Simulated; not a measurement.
# Ag6Y3In3, a composed functional: a self-consistent calculation at fixed positions

Program: an electronic-structure code (development build), plane waves with its own PAW datasets. The cell is a slab in vacuum. It was generated, and needn't be a real material.

## Input

Lengths are in Å, energies in eV and positions fractional. Keys for the starting density, mixing and convergence are left out.

```yaml
crystal:
  lattice:
    - [11.119819, 0.0, 0.0]
    - [-1.2156, 4.850824, 0.0]
    - [0.0, 0.0, 21.17023272]
  atoms:
    - { symbol: Ag, position: [0.383114, 0.355312, 0.41337269] }
    - { symbol: Ag, position: [0.75657, 0.097626, 0.50081685] }
    - { symbol: Ag, position: [0.102618, 0.718315, 0.57375183] }
    - { symbol: Ag, position: [0.069179, 0.178926, 0.48095491] }
    - { symbol: Ag, position: [0.467023, 0.991061, 0.51694623] }
    - { symbol: Ag, position: [0.81949, 0.632696, 0.59849284] }
    - { symbol: "Y", position: [0.551234, 0.997107, 0.40150716] }
    - { symbol: "Y", position: [0.919384, 0.640514, 0.48316685] }
    - { symbol: "Y", position: [0.283948, 0.343637, 0.55664948] }
    - { symbol: In, position: [0.251379, 0.787151, 0.4529721] }
    - { symbol: In, position: [0.608608, 0.513365, 0.51008282] }
    - { symbol: In, position: [0.968534, 0.123172, 0.59173753] }
kpoints:
  mp_grid: { grid: [2, 4, 1], shift: [0.0, 0.5, 0.0] }
magnetization:
  spin_polarized: false
scf:
  occupations: { method: methfessel_paxton, width: 0.0837 }
  lower_state_search: "off"
hamiltonian:
  pseudopotentials: { kind: paw }
  xc: { exchange: { pbe: 0.25, rpbe: 0.75 }, correlation: pbe }
efield:
  axis: 3
  dipole_correction: true
basis:
  ecutwfc: 420
```

## Result

- Free energy: -73949.6372 eV per cell, -6162.4698 eV per atom (its zero depends on the PAW datasets)
- Energy extrapolated to zero smearing: -73949.6346 eV per cell
- Valence electrons: 186
- k-points at the start of the run: 4
- Spin: not polarised

Electrons near each atom are the smooth valence density's integral over a sphere (radii in Å: Ag 1.40, Y 1.40, In 1.40). The spheres may overlap, only waves up to 11 Å⁻¹ are summed, and the values aren't ionic charges.

| Atom | Electrons |
|---|---|
| Ag 1 | 18.02 |
| Ag 2 | 18.06 |
| Ag 3 | 18.10 |
| Ag 4 | 18.17 |
| Ag 5 | 18.18 |
| Ag 6 | 18.07 |
| Y 7 | 8.83 |
| Y 8 | 8.91 |
| Y 9 | 8.77 |
| In 10 | 11.45 |
| In 11 | 11.44 |
| In 12 | 11.54 |

Long-wave Fourier components of the smooth valence density, as the integral over the cell of the density times exp(-iG·r), in electrons:

| h k l | d, Å | Re | Im |
|---|---|---|---|
| 0 0 1 | 21.170 | -170 | 9.89 |
| 1 0 0 | 10.786 | 7.84 | -3.85 |
| 0 0 2 | 10.585 | 128 | -16.3 |
| 1 0 1 | 9.611 | -18.0 | 27.6 |
| 1 0 -1 | 9.611 | 4.76 | -20.3 |
| 1 0 2 | 7.555 | 21.6 | -40.2 |
| 1 0 -2 | 7.555 | -15.0 | 34.9 |
| 0 0 3 | 7.057 | -75.6 | 17.0 |
| 1 0 3 | 5.905 | -17.3 | 35.1 |
| 1 0 -3 | 5.905 | 19.6 | -35.7 |
| 2 0 0 | 5.393 | 9.81 | 7.84 |
| 0 0 4 | 5.293 | 29.0 | -12.3 |
| 2 0 1 | 5.226 | -7.42 | -7.61 |
| 2 0 -1 | 5.226 | -10.3 | -1.98 |

This state isn't known to be the ground state.
